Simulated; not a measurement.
# Al3Y3In2Ni, r2SCAN +U: a self-consistent calculation at fixed positions

Program: an electronic-structure code (development build), plane waves with its own PAW datasets. The cell is a known structure type with other elements put in, at an estimated volume. It was generated, and needn't be a real material.

## Input

Lengths are in Å, energies in eV and positions fractional. Keys for the starting density, mixing and convergence are left out.

```yaml
crystal:
  lattice:
    - [7.231251, 0.0, 0.0]
    - [0.0, 7.231251, 0.0]
    - [0.0, 0.0, 4.325887]
  atoms:
    - { symbol: Al, position: [0.2268, 0.0, 0.5] }
    - { symbol: Al, position: [0.7732, 0.7732, 0.5] }
    - { symbol: Al, position: [0.0, 0.2268, 0.5] }
    - { symbol: "Y", position: [0.5963, 0.0, 0.0] }
    - { symbol: "Y", position: [0.4037, 0.4037, 0.0] }
    - { symbol: "Y", position: [0.0, 0.5963, 0.0] }
    - { symbol: In, position: [0.33333, 0.66667, 0.5] }
    - { symbol: In, position: [0.66667, 0.33333, 0.5] }
    - { symbol: Ni, position: [0.0, 0.0, 0.0] }
kpoints:
  mp_grid: { grid: [3, 3, 4], shift: [0.5, 0.5, 0.0] }
magnetization:
  spin_polarized: false
scf:
  occupations: { method: fermi_dirac }
  lower_state_search: "off"
hamiltonian:
  pseudopotentials: { kind: paw }
  xc: r2scan
  hubbard:
    projectors: all-electron-ortho-atomic
    sites: [{ species: "Y", l: d, u_eff: 6.36 }]
basis:
  ecutwfc: 500
```

## Result

- Free energy: -30254.9133 eV per cell, -3361.6570 eV per atom (its zero depends on the PAW datasets)
- Energy extrapolated to zero smearing: -30254.8177 eV per cell
- Valence electrons: 86
- k-points at the start of the run: 12
- Spin: not polarised

Electrons near each atom are the smooth valence density's integral over a sphere (radii in Å: Al 1.40, Y 1.40, In 1.40, Ni 1.38). The spheres may overlap, only waves up to 11 Å⁻¹ are summed, and the values aren't ionic charges.

| Atom | Electrons |
|---|---|
| Al 1 | 2.15 |
| Al 2 | 2.04 |
| Al 3 | 2.15 |
| Y 4 | 8.61 |
| Y 5 | 8.83 |
| Y 6 | 8.61 |
| In 7 | 11.73 |
| In 8 | 11.73 |
| Ni 9 | 17.43 |

Eigenvalues of the Hubbard occupation matrices (for one spin):

- Y 4 4d: 0.07 0.09 0.11 0.14 0.30
- Y 5 4d: 0.07 0.09 0.10 0.12 0.46
- Y 6 4d: 0.07 0.09 0.11 0.14 0.30

Long-wave Fourier components of the smooth valence density, as its integral over the cell times exp(-iG·r), in electrons:

| h k l | d, Å | Re | Im |
|---|---|---|---|
| 0 1 0 | 7.231 | 2.44 | 0.03 |
| 1 0 0 | 7.231 | 2.44 | 0.03 |
| 1 1 0 | 5.113 | 26.1 | 13.7 |
| 1 -1 0 | 5.113 | 3.01 | 0.00 |
| 0 0 1 | 4.326 | 13.1 | 0.00 |
| 0 1 1 | 3.712 | 18.5 | 0.00 |
| 0 1 -1 | 3.712 | 18.5 | 0.00 |
| 1 0 1 | 3.712 | 18.5 | 0.00 |
| 1 0 -1 | 3.712 | 18.5 | 0.00 |
| 0 2 0 | 3.616 | 15.5 | 0.09 |
| 2 0 0 | 3.616 | 15.5 | 0.09 |
| 1 1 1 | 3.303 | -8.79 | 13.1 |
| 1 1 -1 | 3.303 | -8.79 | 13.1 |
| 1 -1 1 | 3.303 | 17.9 | 0.00 |

This state isn't known to be the ground state.
